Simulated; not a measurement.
# B4Tm2As4, PBE: a self-consistent calculation at fixed positions

Program: an electronic-structure code (development build), plane waves with its own PAW datasets. The cell is a known structure type with other elements put in, then strained and with its atoms displaced. It was generated, and needn't be a real material.

## Input

Lengths are in Å, energies in eV and positions fractional. Keys for the starting density, mixing and convergence are left out.

```yaml
crystal:
  lattice:
    - [6.251784, -0.006973, -0.102294]
    - [-0.006973, 5.991877, 0.062207]
    - [-0.066723, 0.040576, 4.010445]
  atoms:
    - { symbol: B, position: [0.373279, 0.870487, 0.473462] }
    - { symbol: B, position: [0.137379, 0.374717, 0.469768] }
    - { symbol: B, position: [0.632342, 0.137188, 0.510602] }
    - { symbol: B, position: [0.858341, 0.630646, 0.506567] }
    - { symbol: Tm, position: [0.987835, 0.995835, 0.950217] }
    - { symbol: Tm, position: [0.496909, 0.48555, 0.981402] }
    - { symbol: As, position: [0.162033, 0.669128, 0.476078] }
    - { symbol: As, position: [0.3257, 0.170681, 0.492742] }
    - { symbol: As, position: [0.832158, 0.348635, 0.505745] }
    - { symbol: As, position: [0.667992, 0.835748, 0.479769] }
kpoints:
  mp_grid: { grid: [3, 3, 5], shift: [0.5, 0.0, 0.5] }
magnetization:
  spin_polarized: false
scf:
  occupations: { method: fermi_dirac }
  lower_state_search: "off"
hamiltonian:
  pseudopotentials: { kind: paw }
  xc: pbe
basis:
  ecutwfc: 420
```

## Result

- Free energy: -45862.6571 eV per cell, -4586.2657 eV per atom (its zero depends on the PAW datasets)
- Energy extrapolated to zero smearing: -45862.3656 eV per cell
- Valence electrons: 118
- k-points at the start of the run: 23
- Spin: not polarised

Electrons near each atom are the smooth valence density's integral over a sphere (radii in Å: B 1.15, Tm 1.40, As 1.40). The spheres may overlap, only waves up to 11 Å⁻¹ are summed, and the values aren't ionic charges.

| Atom | Electrons |
|---|---|
| B 1 | 3.66 |
| B 2 | 3.86 |
| B 3 | 3.63 |
| B 4 | 4.01 |
| Tm 5 | 20.98 |
| Tm 6 | 20.97 |
| As 7 | 15.22 |
| As 8 | 15.25 |
| As 9 | 15.33 |
| As 10 | 15.30 |

Long-wave Fourier components of the smooth valence density, as its integral over the cell times exp(-iG·r), in electrons:

| h k l | d, Å | Re | Im |
|---|---|---|---|
| 1 0 0 | 6.249 | 0.62 | 1.28 |
| 0 1 0 | 5.991 | -1.08 | -0.82 |
| 1 -1 0 | 4.329 | 22.1 | -1.71 |
| 1 1 0 | 4.321 | 20.0 | 3.60 |
| 0 0 1 | 4.008 | -19.2 | 3.91 |
| 1 0 -1 | 3.425 | 0.59 | -2.69 |
| 0 1 1 | 3.363 | 2.83 | 1.58 |
| 1 0 1 | 3.324 | -3.22 | 4.16 |
| 0 1 -1 | 3.300 | -2.20 | -4.24 |
| 2 0 0 | 3.125 | 10.1 | 2.30 |
| 1 -1 -1 | 2.998 | 41.6 | -6.32 |
| 0 2 0 | 2.995 | 12.1 | 5.12 |
| 1 1 -1 | 2.950 | 43.0 | -4.32 |
| 1 1 1 | 2.927 | 44.1 | 11.6 |

This state isn't known to be the ground state.
